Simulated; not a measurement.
# ZrIr3Si2, r2SCAN: a self-consistent calculation at fixed positions

Program: an electronic-structure code (development build), plane waves with its own PAW datasets. The cell is a known structure type with other elements put in, then strained and with its atoms displaced. It was generated, and needn't be a real material.

## Input

Lengths are in Å, energies in eV and positions fractional. Keys for the starting density, mixing and convergence are left out.

```yaml
crystal:
  lattice:
    - [2.738053, 4.831488, 0.004095]
    - [-2.780728, 4.856127, 0.057561]
    - [-0.033456, 0.022275, 3.573156]
  atoms:
    - { symbol: Zr, position: [0.990731, 0.009283, 0.010901] }
    - { symbol: Ir, position: [0.503378, 0.494512, 0.523999] }
    - { symbol: Ir, position: [0.517235, 0.983472, 0.493708] }
    - { symbol: Ir, position: [0.003424, 0.505416, 0.48856] }
    - { symbol: Si, position: [0.358517, 0.327404, 0.990004] }
    - { symbol: Si, position: [0.664278, 0.682184, 0.011143] }
kpoints:
  mp_grid: { grid: [4, 4, 5], shift: [0.5, 0.5, 0.5] }
magnetization:
  spin_polarized: false
scf:
  occupations: { method: gaussian, width: 0.0574 }
  lower_state_search: "off"
hamiltonian:
  pseudopotentials: { kind: paw }
  xc: r2scan
basis:
  ecutwfc: 500
```

## Result

- Free energy: -41323.3465 eV per cell, -6887.2244 eV per atom (its zero depends on the PAW datasets)
- Energy extrapolated to zero smearing: -41323.3431 eV per cell
- Valence electrons: 71
- k-points at the start of the run: 40
- Spin: not polarised

Electrons near each atom are the smooth valence density's integral over a sphere (radii in Å: Zr 1.40, Ir 1.40, Si 1.40). The spheres may overlap, only waves up to 11 Å⁻¹ are summed, and the values aren't ionic charges.

| Atom | Electrons |
|---|---|
| Zr 1 | 9.66 |
| Ir 2 | 16.37 |
| Ir 3 | 16.44 |
| Ir 4 | 16.30 |
| Si 5 | 4.27 |
| Si 6 | 4.38 |

Long-wave Fourier components of the smooth valence density, as its integral over the cell times exp(-iG·r), in electrons:

| h k l | d, Å | Re | Im |
|---|---|---|---|
| 1 1 0 | 4.843 | -7.26 | 1.26 |
| 0 1 0 | 4.813 | -7.14 | 0.97 |
| 1 0 0 | 4.777 | -7.61 | 2.19 |
| 0 0 1 | 3.572 | -24.5 | -0.04 |
| 0 1 1 | 2.900 | 14.4 | -2.85 |
| 1 1 1 | 2.892 | 14.1 | 1.62 |
| 1 0 -1 | 2.875 | 13.6 | 1.55 |
| 1 1 -1 | 2.858 | 14.1 | -2.78 |
| 1 0 1 | 2.847 | 13.7 | -2.76 |
| 0 1 -1 | 2.838 | 13.6 | 0.23 |
| 1 2 0 | 2.797 | -2.37 | -2.81 |
| 2 1 0 | 2.776 | -2.43 | -0.25 |
| 1 -1 0 | 2.759 | -2.25 | 1.89 |
| 2 2 0 | 2.422 | 27.2 | -0.53 |

This state isn't known to be the ground state.
